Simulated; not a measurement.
# Cs2Au2SeTe, LDA with spin-orbit coupling: a self-consistent calculation at fixed positions

Program: an electronic-structure code (development build), plane waves with its own PAW datasets. The cell is a crystal's, with a point defect. It was generated, and needn't be a real material.

## Input

Lengths are in Å, energies in eV and positions fractional. Keys for the starting density, mixing and convergence are left out.

```yaml
crystal:
  lattice:
    - [3.608601, 4.360609, -0.001935]
    - [3.644934, -4.390791, -0.006849]
    - [0.008413, -0.003909, -6.976857]
  atoms:
    - { symbol: Cs, position: [0.354412, 0.606239, 0.75766] }
    - { symbol: Cs, position: [0.641213, 0.348355, 0.263188] }
    - { symbol: Au, position: [0.962667, 0.020853, 0.008498] }
    - { symbol: Au, position: [0.02511, 0.002868, 0.494967] }
    - { symbol: Se, position: [0.818997, 0.191781, 0.762956] }
    - { symbol: Te, position: [0.229196, 0.780146, 0.226669] }
kpoints:
  mp_grid: { grid: [3, 3, 3], shift: [0.5, 0.5, 0.5] }
magnetization:
  noncollinear: true
  spin_orbit: true
scf:
  occupations: { method: fermi_dirac }
hamiltonian:
  pseudopotentials: { kind: paw_fr }
  xc: lda
basis:
  ecutwfc: 420
```

## Result

- Free energy: -49036.3217 eV per cell, -8172.7203 eV per atom (its zero depends on the PAW datasets)
- Energy extrapolated to zero smearing: -49036.3216 eV per cell
- Valence electrons: 88
- k-points at the start of the run: 14
- Spin: spinor wavefunctions, with every site's spin moment under 0.01 μB

Electrons near each atom are the smooth valence density's integral over a sphere (radii in Å: Cs 1.40, Au 1.40, Se 1.40, Te 1.40). The spheres may overlap, only waves up to 11 Å⁻¹ are summed, and the values aren't ionic charges.

| Atom | Electrons |
|---|---|
| Cs 1 | 6.67 |
| Cs 2 | 6.68 |
| Au 3 | 18.01 |
| Au 4 | 17.79 |
| Se 5 | 15.30 |
| Te 6 | 14.20 |

Long-wave Fourier components of the smooth valence density, as its integral over the cell times exp(-iG·r), in electrons:

| h k l | d, Å | Re | Im |
|---|---|---|---|
| 0 0 1 | 6.977 | 3.03 | -0.89 |
| 0 1 0 | 5.607 | 31.8 | -3.65 |
| 1 0 0 | 5.562 | 32.1 | 0.60 |
| 0 1 1 | 4.376 | 17.2 | -0.33 |
| 1 -1 0 | 4.376 | 6.49 | 9.08 |
| 0 1 -1 | 4.365 | -16.0 | -0.54 |
| 1 0 1 | 4.351 | -15.1 | 7.30 |
| 1 0 -1 | 4.347 | 16.2 | 1.72 |
| 1 -1 -1 | 3.709 | 17.3 | 5.74 |
| 1 -1 1 | 3.705 | -23.2 | 9.39 |
| 1 1 0 | 3.627 | 57.4 | -1.16 |
| 0 0 2 | 3.488 | -3.51 | -0.70 |
| 1 1 1 | 3.221 | 1.90 | 3.63 |
| 1 1 -1 | 3.215 | 2.73 | 2.95 |

This state isn't known to be the ground state.
